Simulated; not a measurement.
# Y2Nb2O8, RPBE: a self-consistent calculation at fixed positions

Program: an electronic-structure code (development build), plane waves with its own PAW datasets. The cell is a known structure type with other elements put in, at an estimated volume. It was generated, and needn't be a real material.

## Input

Lengths are in Å, energies in eV and positions fractional. Keys for the starting density, mixing and convergence are left out.

```yaml
crystal:
  lattice:
    - [-3.63155424, 3.63155424, 3.20770296]
    - [3.63155424, -3.63155424, 3.20770296]
    - [3.63155424, 3.63155424, -3.20770296]
  atoms:
    - { symbol: "Y", position: [0.875, 0.125, 0.75] }
    - { symbol: "Y", position: [0.125, 0.875, 0.25] }
    - { symbol: Nb, position: [0.625, 0.375, 0.25] }
    - { symbol: Nb, position: [0.375, 0.625, 0.75] }
    - { symbol: O, position: [0.6353, 0.2001, 0.4352] }
    - { symbol: O, position: [0.2001, 0.2649, 0.5648] }
    - { symbol: O, position: [0.2649, 0.2001, 0.0648] }
    - { symbol: O, position: [0.2001, 0.6353, 0.9352] }
    - { symbol: O, position: [0.3647, 0.7999, 0.5648] }
    - { symbol: O, position: [0.7999, 0.3647, 0.0648] }
    - { symbol: O, position: [0.7351, 0.7999, 0.9352] }
    - { symbol: O, position: [0.7999, 0.7351, 0.4352] }
kpoints:
  mp_grid: { grid: [4, 4, 4], shift: [0.0, 0.0, 0.0] }
magnetization:
  spin_polarized: false
scf:
  occupations: { method: cold, width: 0.2827 }
  lower_state_search: "off"
hamiltonian:
  pseudopotentials: { kind: paw }
  xc: rpbe
basis:
  ecutwfc: 420
```

## Result

- Free energy: -21398.3532 eV per cell, -1783.1961 eV per atom (its zero depends on the PAW datasets)
- Energy extrapolated to zero smearing: -21398.3532 eV per cell
- Valence electrons: 96
- k-points at the start of the run: 13
- Spin: not polarised

Electrons near each atom are the smooth valence density's integral over a sphere (radii in Å: Y 1.40, Nb 1.40, O 0.95). The spheres may overlap, only waves up to 11 Å⁻¹ are summed, and the values aren't ionic charges.

| Atom | Electrons |
|---|---|
| Y 1 | 8.83 |
| Y 2 | 8.83 |
| Nb 3 | 13.71 |
| Nb 4 | 13.71 |
| O 5 | 5.86 |
| O 6 | 5.86 |
| O 7 | 5.86 |
| O 8 | 5.86 |
| O 9 | 5.86 |
| O 10 | 5.86 |
| O 11 | 5.86 |
| O 12 | 5.86 |

Long-wave Fourier components of the smooth valence density, as the integral over the cell of the density times exp(-iG·r), in electrons:

| h k l | d, Å | Re | Im |
|---|---|---|---|
| 0 1 0 | 4.808 | -4.10 | 0.00 |
| 0 1 -1 | 4.808 | 4.10 | 0.00 |
| 1 0 0 | 4.808 | -4.10 | 0.00 |
| 1 0 -1 | 4.808 | -4.10 | 0.00 |
| 1 -1 1 | 3.632 | -34.8 | 0.00 |
| 1 -1 -1 | 3.632 | 34.8 | 0.00 |
| 0 1 1 | 2.898 | -12.6 | 0.00 |
| 0 1 -2 | 2.898 | 12.6 | 0.00 |
| 1 0 1 | 2.898 | 12.6 | 0.00 |
| 1 0 -2 | 2.898 | 12.6 | 0.00 |
| 1 -2 0 | 2.898 | 12.6 | 0.00 |
| 1 -2 1 | 2.898 | 12.6 | 0.00 |
| 2 -1 0 | 2.898 | 12.6 | 0.00 |
| 2 -1 -1 | 2.898 | -12.6 | 0.00 |

This state isn't known to be the ground state.
